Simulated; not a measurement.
# SnLiRePd, r2SCANh: a self-consistent calculation at fixed positions

Program: an electronic-structure code (development build), plane waves with its own PAW datasets. The cell is a known structure type with other elements put in, then strained and with its atoms displaced. It was generated, and needn't be a real material.

## Input

Lengths are in Å, energies in eV and positions fractional. Keys for the starting density, mixing and convergence are left out.

```yaml
crystal:
  lattice:
    - [0.002661, 3.194847, 3.208925]
    - [3.233348, -0.003684, 3.215271]
    - [3.226375, 3.194219, 0.003289]
  atoms:
    - { symbol: Sn, position: [0.981058, 0.98518, 0.995725] }
    - { symbol: Li, position: [0.733086, 0.773445, 0.732146] }
    - { symbol: Re, position: [0.472592, 0.507005, 0.484133] }
    - { symbol: Pd, position: [0.275207, 0.244748, 0.285133] }
kpoints:
  mp_grid: { grid: [3, 3, 3], shift: [0, 0, 0] }
magnetization:
  spin_polarized: false
scf:
  occupations: { method: methfessel_paxton, width: 0.0366 }
hamiltonian:
  pseudopotentials: { kind: paw }
  xc: r2scanh
basis:
  ecutwfc: 500
```

## Result

The hybrid ran on the mesh above. Its free energy and density were then corrected to a 5×5×5 mesh, by adding the change that an r2SCAN run showed between the two meshes.

- Free energy: -24106.0050 eV per cell, -6026.5013 eV per atom (its zero depends on the PAW datasets)
- Valence electrons: 50
- k-points at the start of the run: 14
- Spin: not polarised

Electrons near each atom are the smooth valence density's integral over a sphere (radii in Å: Sn 1.40, Li 1.40, Re 1.40, Pd 1.40). The spheres may overlap, only waves up to 11 Å⁻¹ are summed, and the values aren't ionic charges.

| Atom | Electrons |
|---|---|
| Sn 1 | 12.29 |
| Li 2 | 3.08 |
| Re 3 | 13.45 |
| Pd 4 | 17.56 |

Long-wave Fourier components of the smooth valence density, as its integral over the cell times exp(-iG·r), in electrons:

| h k l | d, Å | Re | Im |
|---|---|---|---|
| 0 1 0 | 3.715 | 0.30 | -9.98 |
| 1 1 1 | 3.709 | 4.19 | 10.5 |
| 1 0 0 | 3.705 | -2.68 | -11.7 |
| 0 0 1 | 3.704 | -3.55 | -11.7 |
| 0 1 1 | 3.228 | 3.34 | 3.92 |
| 1 1 0 | 3.210 | 3.01 | 4.58 |
| 1 0 1 | 3.196 | 3.68 | 7.77 |
| 1 2 1 | 2.280 | 21.5 | 0.19 |
| 1 0 -1 | 2.273 | 22.0 | 1.50 |
| 1 -1 0 | 2.273 | 21.7 | 0.07 |
| 1 1 2 | 2.270 | 20.2 | -1.00 |
| 0 1 -1 | 2.266 | 21.6 | 1.40 |
| 2 1 1 | 2.264 | 20.1 | 0.37 |
| 0 2 1 | 1.947 | 1.50 | 6.52 |

This state isn't known to be the ground state.
